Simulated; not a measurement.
# In2Sm2Ag4, r2SCAN: a self-consistent calculation at fixed positions

Program: an electronic-structure code (development build), plane waves with its own PAW datasets. The cell matches entry 1509651 of the Crystallography Open Database, at 1.020 times its volume per atom.

## Input

Lengths are in Å, energies in eV and positions fractional. Keys for the starting density, mixing and convergence are left out.

```yaml
crystal:
  lattice:
    - [3.52347645, 7.0469529, 3.52347645]
    - [3.52347645, 0.0, 3.52347645]
    - [-3.52347645, 0.0, 3.52347645]
  atoms:
    - { symbol: In, position: [0.0, 0.0, 0.0] }
    - { symbol: In, position: [0.5, 0.0, 0.5] }
    - { symbol: Sm, position: [0.0, 0.5, 0.5], spin: 5.0 }
    - { symbol: Sm, position: [0.5, 0.5, 0.0], spin: -5.0 }
    - { symbol: Ag, position: [0.25, 0.25, 0.0] }
    - { symbol: Ag, position: [0.75, 0.25, 0.5] }
    - { symbol: Ag, position: [0.25, 0.75, 0.5] }
    - { symbol: Ag, position: [0.75, 0.75, 0.0] }
kpoints:
  mp_grid: { grid: [3, 5, 4], shift: [0.5, 0.5, 0.0] }
magnetization:
  spin_polarized: true
scf:
  occupations: { method: gaussian, width: 0.0971 }
hamiltonian:
  pseudopotentials: { kind: paw }
  xc: r2scan
basis:
  ecutwfc: 500
```

## Result

- Free energy: -58158.4170 eV per cell, -7269.8021 eV per atom (its zero depends on the PAW datasets)
- Energy extrapolated to zero smearing: -58158.3881 eV per cell
- Valence electrons: 134
- k-points at the start of the run: 31 (the crystal's symmetry wasn't imposed)
- Spin: collinear
- Total spin moment of the cell: about 0.0 μB

Electrons near each atom are the smooth valence density's integral over a sphere (radii in Å: In 1.40, Sm 1.40, Ag 1.40). The spheres may overlap, only waves up to 11 Å⁻¹ are summed, and the values aren't ionic charges. The spin moments are the program's own, from other spheres that don't overlap.

| Atom | Electrons | Spin moment, μB |
|---|---|---|
| In 1 | 11.46 | -0.01 |
| In 2 | 11.46 | 0.01 |
| Sm 3 | 13.77 | 5.60 |
| Sm 4 | 13.76 | -5.57 |
| Ag 5 | 18.12 | 0.00 |
| Ag 6 | 18.12 | 0.00 |
| Ag 7 | 18.12 | 0.00 |
| Ag 8 | 18.12 | 0.00 |

Long-wave Fourier components of the smooth valence density, as its integral over the cell times exp(-iG·r), in electrons:

| h k l | d, Å | Re | Im |
|---|---|---|---|
| 0 1 0 | 4.069 | -3.21 | 0.00 |
| 1 0 1 | 4.069 | -3.21 | 0.00 |
| 1 0 -1 | 4.069 | -3.21 | 0.00 |
| 2 1 0 | 4.069 | -3.21 | 0.00 |
| 1 1 1 | 3.523 | -18.9 | 0.00 |
| 1 1 -1 | 3.523 | -18.9 | 0.00 |
| 2 0 0 | 3.523 | -18.9 | 0.00 |
| 1 -1 0 | 2.877 | -0.02 | 0.00 |
| 2 0 1 | 2.877 | -0.02 | 0.00 |
| 2 0 -1 | 2.877 | -0.02 | 0.00 |
| 3 1 0 | 2.877 | -0.02 | 0.00 |
| 0 0 2 | 2.491 | 69.9 | 0.00 |
| 1 -1 1 | 2.491 | 69.9 | 0.00 |
| 1 -1 -1 | 2.491 | 69.9 | 0.00 |

A later search on this cell and these settings reached a state 3.9 meV per atom lower, so the state above isn't the ground state. An open f shell has many self-consistent states, and a run often ends in a higher one.
